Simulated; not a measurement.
# La2O12Ba4Ru2, a composed functional: a self-consistent calculation at fixed positions

Program: an electronic-structure code (development build), plane waves with its own PAW datasets. The cell is a slab in vacuum. It was generated, and needn't be a real material.

## Input

Lengths are in Å, energies in eV and positions fractional. Keys for the starting density, mixing and convergence are left out.

```yaml
crystal:
  lattice:
    - [5.984408, 0.0, 0.0]
    - [2.985768, -5.207311, 0.0]
    - [0.0, 0.0, 22.501579]
  atoms:
    - { symbol: La, position: [0.79281, 0.794198, 0.196888] }
    - { symbol: La, position: [0.115939, 0.133304, 0.415864] }
    - { symbol: O, position: [0.795964, 0.273998, 0.042596] }
    - { symbol: O, position: [0.132751, 0.58997, 0.262148] }
    - { symbol: O, position: [0.443737, 0.98757, 0.128982] }
    - { symbol: O, position: [0.768875, 0.325412, 0.350681] }
    - { symbol: O, position: [0.298333, 0.832189, 0.025549] }
    - { symbol: O, position: [0.621372, 0.148263, 0.254078] }
    - { symbol: O, position: [0.968457, 0.392101, 0.149335] }
    - { symbol: O, position: [0.274649, 0.7486, 0.364864] }
    - { symbol: Ba, position: [0.793875, 0.790102, 0.034024] }
    - { symbol: Ba, position: [0.13945, 0.117715, 0.256885] }
    - { symbol: Ba, position: [0.46451, 0.467515, 0.143351] }
    - { symbol: Ba, position: [0.784275, 0.769298, 0.362468] }
    - { symbol: Ru, position: [0.136633, 0.132401, 0.081946], spin: 2.0 }
    - { symbol: Ru, position: [0.439603, 0.482613, 0.306227], spin: -2.0 }
    - { symbol: O, position: [0.237229, 0.311687, 0.027069] }
    - { symbol: O, position: [0.557944, 0.668445, 0.254409] }
    - { symbol: O, position: [0.012782, 0.918229, 0.128334] }
    - { symbol: O, position: [0.316512, 0.284779, 0.362782] }
kpoints:
  mp_grid: { grid: [4, 4, 1], shift: [0.5, 0.0, 0.0] }
magnetization:
  spin_polarized: true
scf:
  occupations: { method: fermi_dirac }
hamiltonian:
  pseudopotentials: { kind: paw }
  xc: { exchange: r2scan, correlation: pbe }
basis:
  ecutwfc: 500
```

## Result

- Free energy: -55000.0875 eV per cell, -2750.0044 eV per atom (its zero depends on the PAW datasets)
- Energy extrapolated to zero smearing: -54999.9754 eV per cell
- Valence electrons: 166
- k-points at the start of the run: 8
- Spin: collinear
- Total spin moment of the cell: about 1.5 μB

Electrons near each atom are the smooth valence density's integral over a sphere (radii in Å: La 1.40, O 0.95, Ba 1.40, Ru 1.40). The spheres may overlap, only waves up to 11 Å⁻¹ are summed, and the values aren't ionic charges. The spin moments are the program's own, from other spheres that don't overlap.

| Atom | Electrons | Spin moment, μB |
|---|---|---|
| La 1 | 8.45 | 0.00 |
| La 2 | 8.34 | 0.02 |
| O 3 | 5.57 | 0.09 |
| O 4 | 5.76 | -0.16 |
| O 5 | 5.73 | 0.05 |
| O 6 | 5.72 | -0.07 |
| O 7 | 5.47 | 0.66 |
| O 8 | 5.69 | -0.04 |
| O 9 | 5.69 | 0.05 |
| O 10 | 5.72 | -0.07 |
| Ba 11 | 7.31 | 0.00 |
| Ba 12 | 7.37 | 0.00 |
| Ba 13 | 7.34 | 0.00 |
| Ba 14 | 7.34 | 0.01 |
| Ru 15 | 15.58 | 1.20 |
| Ru 16 | 15.64 | -1.22 |
| O 17 | 5.56 | 0.37 |
| O 18 | 5.74 | -0.08 |
| O 19 | 5.69 | 0.06 |
| O 20 | 5.69 | -0.01 |

Long-wave Fourier components of the smooth valence density, as the integral over the cell of the density times exp(-iG·r), in electrons:

| h k l | d, Å | Re | Im |
|---|---|---|---|
| 0 0 1 | 22.502 | 28.8 | -114 |
| 0 0 2 | 11.251 | -18.3 | -9.03 |
| 0 0 3 | 7.500 | 30.3 | -26.0 |
| 0 0 4 | 5.625 | -11.1 | -33.2 |
| 0 1 0 | 5.207 | 1.41 | -10.0 |
| 1 0 0 | 5.192 | 2.96 | -16.3 |
| 1 1 0 | 5.186 | 3.76 | -12.7 |
| 0 1 1 | 5.073 | 8.55 | 3.20 |
| 0 1 -1 | 5.073 | 16.5 | -8.48 |
| 1 0 1 | 5.059 | 1.70 | 2.60 |
| 1 0 -1 | 5.059 | 17.6 | -6.12 |
| 1 1 1 | 5.053 | -9.45 | -15.1 |
| 1 1 -1 | 5.053 | -4.95 | -3.70 |
| 0 1 2 | 4.726 | 16.3 | -24.8 |

This state isn't known to be the ground state.
